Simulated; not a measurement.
# Si8La4Li4, RPBE: a self-consistent calculation at fixed positions

Program: an electronic-structure code (development build), plane waves with its own PAW datasets. The cell is a known structure type with other elements put in, at an estimated volume. It was generated, and needn't be a real material.

## Input

Lengths are in Å, energies in eV and positions fractional. Keys for the starting density, mixing and convergence are left out.

```yaml
crystal:
  lattice:
    - [7.653964, 0.0, 0.0]
    - [0.0, 3.91064, 0.0]
    - [0.0, 0.0, 10.616351]
  atoms:
    - { symbol: Si, position: [0.21739, 0.25, 0.07] }
    - { symbol: Si, position: [0.28261, 0.75, 0.57] }
    - { symbol: Si, position: [0.71739, 0.25, 0.43] }
    - { symbol: Si, position: [0.78261, 0.75, 0.93] }
    - { symbol: Si, position: [0.15898, 0.25, 0.68103] }
    - { symbol: Si, position: [0.34102, 0.75, 0.18103] }
    - { symbol: Si, position: [0.65898, 0.25, 0.81897] }
    - { symbol: Si, position: [0.84102, 0.75, 0.31897] }
    - { symbol: La, position: [0.14121, 0.25, 0.36643] }
    - { symbol: La, position: [0.35879, 0.75, 0.86643] }
    - { symbol: La, position: [0.64121, 0.25, 0.13357] }
    - { symbol: La, position: [0.85879, 0.75, 0.63357] }
    - { symbol: Li, position: [0.4941, 0.25, 0.6134] }
    - { symbol: Li, position: [0.0059, 0.75, 0.1134] }
    - { symbol: Li, position: [0.9941, 0.25, 0.8866] }
    - { symbol: Li, position: [0.5059, 0.75, 0.3866] }
kpoints:
  mp_grid: { grid: [3, 5, 2], shift: [0.0, 0.0, 0.0] }
magnetization:
  spin_polarized: false
scf:
  occupations: { method: fermi_dirac }
  lower_state_search: "off"
hamiltonian:
  pseudopotentials: { kind: paw }
  xc: rpbe
basis:
  ecutwfc: 420
```

## Result

- Free energy: -30981.2087 eV per cell, -1936.3255 eV per atom (its zero depends on the PAW datasets)
- Energy extrapolated to zero smearing: -30981.1346 eV per cell
- Valence electrons: 88
- k-points at the start of the run: 12
- Spin: not polarised

Electrons near each atom are the smooth valence density's integral over a sphere (radii in Å: Si 1.40, La 1.40, Li 1.40). The spheres may overlap, only waves up to 11 Å⁻¹ are summed, and the values aren't ionic charges.

| Atom | Electrons |
|---|---|
| Si 1 | 3.37 |
| Si 2 | 3.37 |
| Si 3 | 3.37 |
| Si 4 | 3.37 |
| Si 5 | 3.39 |
| Si 6 | 3.39 |
| Si 7 | 3.39 |
| Si 8 | 3.39 |
| La 9 | 8.26 |
| La 10 | 8.26 |
| La 11 | 8.26 |
| La 12 | 8.26 |
| Li 13 | 2.98 |
| Li 14 | 2.98 |
| Li 15 | 2.98 |
| Li 16 | 2.98 |

Long-wave Fourier components of the smooth valence density, as the integral over the cell of the density times exp(-iG·r), in electrons:

| h k l | d, Å | Re | Im |
|---|---|---|---|
| 1 0 1 | 6.209 | -6.94 | 0.00 |
| 1 0 -1 | 6.209 | -6.94 | 0.00 |
| 0 0 2 | 5.308 | -2.01 | 0.00 |
| 1 0 2 | 4.362 | 7.37 | 0.00 |
| 1 0 -2 | 4.362 | -7.37 | 0.00 |
| 2 0 0 | 3.827 | -5.77 | 0.00 |
| 0 1 1 | 3.670 | -6.88 | 0.00 |
| 0 1 -1 | 3.670 | 6.88 | 0.00 |
| 2 0 1 | 3.600 | -11.6 | 0.00 |
| 2 0 -1 | 3.600 | 11.6 | 0.00 |
| 1 1 1 | 3.309 | 6.63 | 0.00 |
| 1 1 -1 | 3.309 | 6.63 | 0.00 |
| 1 -1 1 | 3.309 | -6.63 | 0.00 |
| 1 -1 -1 | 3.309 | -6.63 | 0.00 |

This state isn't known to be the ground state.
